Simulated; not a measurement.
# Ti2Se2, r2SCAN +U: a self-consistent calculation at fixed positions

Program: an electronic-structure code (development build), plane waves with its own PAW datasets. The cell is a known structure type with other elements put in, at an estimated volume. It was generated, and needn't be a real material.

## Input

Lengths are in Å, energies in eV and positions fractional. Keys for the starting density, mixing and convergence are left out.

```yaml
crystal:
  lattice:
    - [5.64496516, 2.82248258, 2.82248258]
    - [2.82248258, 5.64496516, 2.82248258]
    - [2.82248258, 2.82248258, 5.64496516]
  atoms:
    - { symbol: Ti, position: [0.0, 0.0, 0.0], spin: 2.0 }
    - { symbol: Ti, position: [0.5, 0.5, 0.5], spin: -2.0 }
    - { symbol: Se, position: [0.25, 0.25, 0.25] }
    - { symbol: Se, position: [0.75, 0.75, 0.75] }
kpoints:
  mp_grid: { grid: [5, 5, 5], shift: [0.5, 0.5, 0.5] }
magnetization:
  spin_polarized: true
scf:
  occupations: { method: fermi_dirac }
hamiltonian:
  pseudopotentials: { kind: paw }
  xc: r2scan
  hubbard:
    projectors: all-electron-ortho-atomic
    sites: [{ species: Ti, l: d, u_eff: 3.23 }]
basis:
  ecutwfc: 500
```

## Result

- Free energy: -15966.8537 eV per cell, -3991.7134 eV per atom (its zero depends on the PAW datasets)
- Energy extrapolated to zero smearing: -15966.8537 eV per cell
- Valence electrons: 56
- k-points at the start of the run: 63 (the crystal's symmetry wasn't imposed)
- Spin: collinear
- Total spin moment of the cell: about 0.0 μB

Electrons near each atom are the smooth valence density's integral over a sphere (radii in Å: Ti 1.40, Se 1.40). The spheres may overlap, only waves up to 11 Å⁻¹ are summed, and the values aren't ionic charges. The spin moments are the program's own, from other spheres that don't overlap.

| Atom | Electrons | Spin moment, μB |
|---|---|---|
| Ti 1 | 10.53 | 1.70 |
| Ti 2 | 10.53 | -1.70 |
| Se 3 | 15.17 | 0.00 |
| Se 4 | 15.17 | 0.00 |

Long-wave Fourier components of the smooth valence density, as the integral over the cell of the density times exp(-iG·r), in electrons:

| h k l | d, Å | Re | Im |
|---|---|---|---|
| 1 1 0 | 3.259 | -7.65 | 0.00 |
| 2 2 2 | 3.259 | -7.65 | 0.00 |
| 0 1 1 | 3.259 | -7.57 | 0.00 |
| 1 0 1 | 3.259 | -7.65 | 0.00 |
| 1 2 1 | 2.822 | 34.9 | 0.00 |
| 2 1 1 | 2.822 | 34.9 | 0.00 |
| 1 1 2 | 2.822 | 34.9 | 0.00 |
| 0 1 -1 | 1.996 | 25.2 | 0.00 |
| 1 0 -1 | 1.996 | 25.5 | 0.00 |
| 1 -1 0 | 1.996 | 25.5 | 0.00 |
| 2 3 3 | 1.996 | 25.5 | 0.00 |
| 3 2 3 | 1.996 | 25.1 | 0.00 |
| 3 3 2 | 1.996 | 25.1 | 0.00 |
| 4 3 3 | 1.702 | -5.39 | 0.00 |

This state isn't known to be the ground state.
